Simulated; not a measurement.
# Ni3Se2Zn2, PBE: a self-consistent calculation at fixed positions

Program: an electronic-structure code (development build), plane waves with its own PAW datasets. The cell is a known structure type with other elements put in, then strained and with its atoms displaced. It was generated, and needn't be a real material.

## Input

Lengths are in Å, energies in eV and positions fractional. Keys for the starting density, mixing and convergence are left out.

```yaml
crystal:
  lattice:
    - [2.587282, 4.424274, 0.021216]
    - [-2.452971, 4.346729, -0.006296]
    - [-0.021444, -2.916364, 4.381469]
  atoms:
    - { symbol: Ni, position: [0.979686, 0.003447, 0.497311], spin: 2, spin_axis: [-0.00407, -0.55409, 0.83245] }
    - { symbol: Ni, position: [0.4675, 0.009218, 0.486913], spin: -2, spin_axis: [-0.00407, -0.55409, 0.83245] }
    - { symbol: Ni, position: [0.979321, 0.509169, 0.479614], spin: 2, spin_axis: [-0.00407, -0.55409, 0.83245] }
    - { symbol: Se, position: [0.288889, 0.281188, 0.835601] }
    - { symbol: Se, position: [0.716649, 0.73191, 0.181971] }
    - { symbol: Zn, position: [0.498696, 0.515651, 0.496613] }
    - { symbol: Zn, position: [0.984692, 0.000615, 0.015678] }
kpoints:
  mp_grid: { grid: [4, 5, 4], shift: [0.5, 0.5, 0.0] }
magnetization:
  noncollinear: true
  spin_orbit: false
scf:
  occupations: { method: gaussian, width: 0.0161 }
hamiltonian:
  pseudopotentials: { kind: paw }
  xc: pbe
basis:
  ecutwfc: 420
```

## Result

- Free energy: -35093.9293 eV per cell, -5013.4185 eV per atom (its zero depends on the PAW datasets)
- Energy extrapolated to zero smearing: -35093.9289 eV per cell
- Valence electrons: 110
- k-points at the start of the run: 40
- Spin: spinor wavefunctions, with every site's spin moment under 0.01 μB

Electrons near each atom are the smooth valence density's integral over a sphere (radii in Å: Ni 1.38, Se 1.40, Zn 1.40). The spheres may overlap, only waves up to 11 Å⁻¹ are summed, and the values aren't ionic charges.

| Atom | Electrons |
|---|---|
| Ni 1 | 18.62 |
| Ni 2 | 18.79 |
| Ni 3 | 18.81 |
| Se 4 | 15.81 |
| Se 5 | 16.46 |
| Zn 6 | 11.35 |
| Zn 7 | 11.22 |

Long-wave Fourier components of the smooth valence density, as its integral over the cell times exp(-iG·r), in electrons:

| h k l | d, Å | Re | Im |
|---|---|---|---|
| 0 0 1 | 4.386 | -34.7 | -5.42 |
| 1 0 0 | 4.210 | 9.68 | 1.79 |
| 1 1 -1 | 4.155 | 12.7 | 1.69 |
| 0 1 0 | 4.088 | 11.4 | 0.74 |
| 1 0 -1 | 3.655 | -19.9 | 0.93 |
| 1 1 0 | 3.654 | -18.7 | -0.34 |
| 0 1 -1 | 3.619 | -19.3 | -0.66 |
| 1 0 1 | 2.655 | 18.0 | -2.47 |
| 1 1 -2 | 2.627 | 19.1 | 5.52 |
| 0 1 1 | 2.606 | 18.5 | -2.31 |
| 2 1 -1 | 2.562 | 22.4 | -4.13 |
| 1 -1 0 | 2.519 | 22.3 | -1.69 |
| 1 2 -1 | 2.495 | 21.6 | -0.36 |
| 1 1 1 | 2.260 | -2.18 | 5.40 |

This state isn't known to be the ground state.
